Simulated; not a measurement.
# Cr3AlB4, a composed functional: a self-consistent calculation at fixed positions

Program: an electronic-structure code (development build), plane waves with its own PAW datasets. The cell is disordered. It was generated, and needn't be a real material.

## Input

Lengths are in Å, energies in eV and positions fractional. Keys for the starting density, mixing and convergence are left out.

```yaml
crystal:
  lattice:
    - [4.530351, -0.143776, 0.167773]
    - [0.334656, 4.279983, -2.88757]
    - [0.366647, 0.829478, 3.420099]
  atoms:
    - { symbol: Cr, position: [0.020922, 0.776532, 0.230733] }
    - { symbol: Cr, position: [0.244812, 0.275117, 0.277345] }
    - { symbol: Al, position: [0.685132, 0.434624, 0.037376] }
    - { symbol: B, position: [0.041421, 0.162875, 0.756086] }
    - { symbol: B, position: [0.785803, 0.215849, 0.439342] }
    - { symbol: B, position: [0.421157, 0.937064, 0.417176] }
    - { symbol: B, position: [0.506485, 0.564279, 0.633335] }
    - { symbol: Cr, position: [0.673855, 0.952254, 0.879638] }
kpoints:
  mp_grid: { grid: [4, 4, 6], shift: [0.0, 0.0, 0.0] }
magnetization:
  spin_polarized: false
scf:
  occupations: { method: gaussian, width: 0.0101 }
  lower_state_search: "off"
hamiltonian:
  pseudopotentials: { kind: paw }
  xc: { exchange: { pbe: 0.48, rpw86: 0.52 }, correlation: lyp }
basis:
  ecutwfc: 420
```

## Result

- Free energy: -11336.6090 eV per cell, -1417.0761 eV per atom (its zero depends on the PAW datasets)
- Energy extrapolated to zero smearing: -11336.6090 eV per cell
- Valence electrons: 57
- k-points at the start of the run: 52
- Spin: not polarised

Electrons near each atom are the smooth valence density's integral over a sphere (radii in Å: Cr 1.40, Al 1.40, B 1.15). The spheres may overlap, only waves up to 11 Å⁻¹ are summed, and the values aren't ionic charges.

| Atom | Electrons |
|---|---|
| Cr 1 | 13.68 |
| Cr 2 | 14.16 |
| Al 3 | 3.47 |
| B 4 | 3.33 |
| B 5 | 3.27 |
| B 6 | 2.99 |
| B 7 | 3.05 |
| Cr 8 | 14.42 |

Long-wave Fourier components of the smooth valence density, as its integral over the cell times exp(-iG·r), in electrons:

| h k l | d, Å | Re | Im |
|---|---|---|---|
| 0 1 0 | 4.857 | 11.5 | 0.42 |
| 1 0 0 | 4.486 | 4.41 | -0.77 |
| 1 1 0 | 3.411 | -11.0 | 14.0 |
| 0 1 -1 | 3.305 | 7.65 | -0.41 |
| 0 0 1 | 3.293 | 3.63 | -11.6 |
| 1 -1 0 | 3.191 | 7.96 | 3.18 |
| 1 0 1 | 2.862 | -15.8 | -4.26 |
| 1 -1 1 | 2.800 | -15.8 | -3.22 |
| 1 1 -1 | 2.540 | -9.30 | 3.34 |
| 1 0 -1 | 2.486 | 13.1 | 16.5 |
| 0 2 0 | 2.428 | -8.46 | 8.51 |
| 0 2 -1 | 2.386 | 1.53 | -15.8 |
| 0 1 1 | 2.373 | 4.30 | 8.53 |
| 2 0 0 | 2.243 | -3.39 | -7.95 |

This state isn't known to be the ground state.
